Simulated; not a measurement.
# Pd3Nd3Ge3, r2SCAN: a self-consistent calculation at fixed positions

Program: an electronic-structure code (development build), plane waves with its own PAW datasets. The cell is a known structure type with other elements put in, at an estimated volume. It was generated, and needn't be a real material.

## Input

Lengths are in Å, energies in eV and positions fractional. Keys for the starting density, mixing and convergence are left out.

```yaml
crystal:
  lattice:
    - [7.224931, 0.0, 0.0]
    - [-3.612465, 6.256978, 0.0]
    - [0.0, 0.0, 4.048281]
  atoms:
    - { symbol: Pd, position: [0.2585, 0.0, 0.5] }
    - { symbol: Pd, position: [0.7415, 0.7415, 0.5] }
    - { symbol: Pd, position: [0.0, 0.2585, 0.5] }
    - { symbol: Nd, position: [0.5863, 0.0, 0.0] }
    - { symbol: Nd, position: [0.4137, 0.4137, 0.0] }
    - { symbol: Nd, position: [0.0, 0.5863, 0.0] }
    - { symbol: Ge, position: [0.33333, 0.66667, 0.5] }
    - { symbol: Ge, position: [0.66667, 0.33333, 0.5] }
    - { symbol: Ge, position: [0.0, 0.0, 0.0] }
kpoints:
  mp_grid: { grid: [3, 3, 5], shift: [0.0, 0.0, 0.0] }
magnetization:
  spin_polarized: false
scf:
  occupations: { method: cold, width: 0.0816 }
hamiltonian:
  pseudopotentials: { kind: paw }
  xc: r2scan
basis:
  ecutwfc: 500
```

## Result

- Free energy: -55900.3688 eV per cell, -6211.1521 eV per atom (its zero depends on the PAW datasets)
- Energy extrapolated to zero smearing: -55900.3522 eV per cell
- Valence electrons: 138
- k-points at the start of the run: 23 (the crystal's symmetry wasn't imposed)
- Spin: not polarised

Electrons near each atom are the smooth valence density's integral over a sphere (radii in Å: Pd 1.40, Nd 1.40, Ge 1.40). The spheres may overlap, only waves up to 11 Å⁻¹ are summed, and the values aren't ionic charges.

| Atom | Electrons |
|---|---|
| Pd 1 | 17.30 |
| Pd 2 | 17.30 |
| Pd 3 | 17.30 |
| Nd 4 | 11.54 |
| Nd 5 | 11.54 |
| Nd 6 | 11.54 |
| Ge 7 | 13.16 |
| Ge 8 | 13.16 |
| Ge 9 | 12.95 |

Long-wave Fourier components of the smooth valence density, as the integral over the cell of the density times exp(-iG·r), in electrons:

| h k l | d, Å | Re | Im |
|---|---|---|---|
| 0 1 0 | 6.257 | 6.28 | 0.00 |
| 1 0 0 | 6.257 | 6.28 | 0.00 |
| 1 -1 0 | 6.257 | 6.28 | 0.00 |
| 0 0 1 | 4.048 | -26.9 | -0.01 |
| 1 1 0 | 3.612 | 7.61 | -12.6 |
| 1 -2 0 | 3.612 | 7.59 | -12.6 |
| 2 -1 0 | 3.612 | 7.59 | 12.6 |
| 0 1 1 | 3.399 | 4.02 | -0.01 |
| 0 1 -1 | 3.399 | 4.01 | 0.01 |
| 1 0 1 | 3.399 | 4.02 | -0.01 |
| 1 0 -1 | 3.399 | 4.01 | 0.01 |
| 1 -1 1 | 3.399 | 4.01 | 0.01 |
| 1 -1 -1 | 3.399 | 4.01 | -0.01 |
| 0 2 0 | 3.128 | 1.16 | 0.00 |

This state isn't known to be the ground state. Spin polarisation was switched off, and a magnetic state may lie much lower.
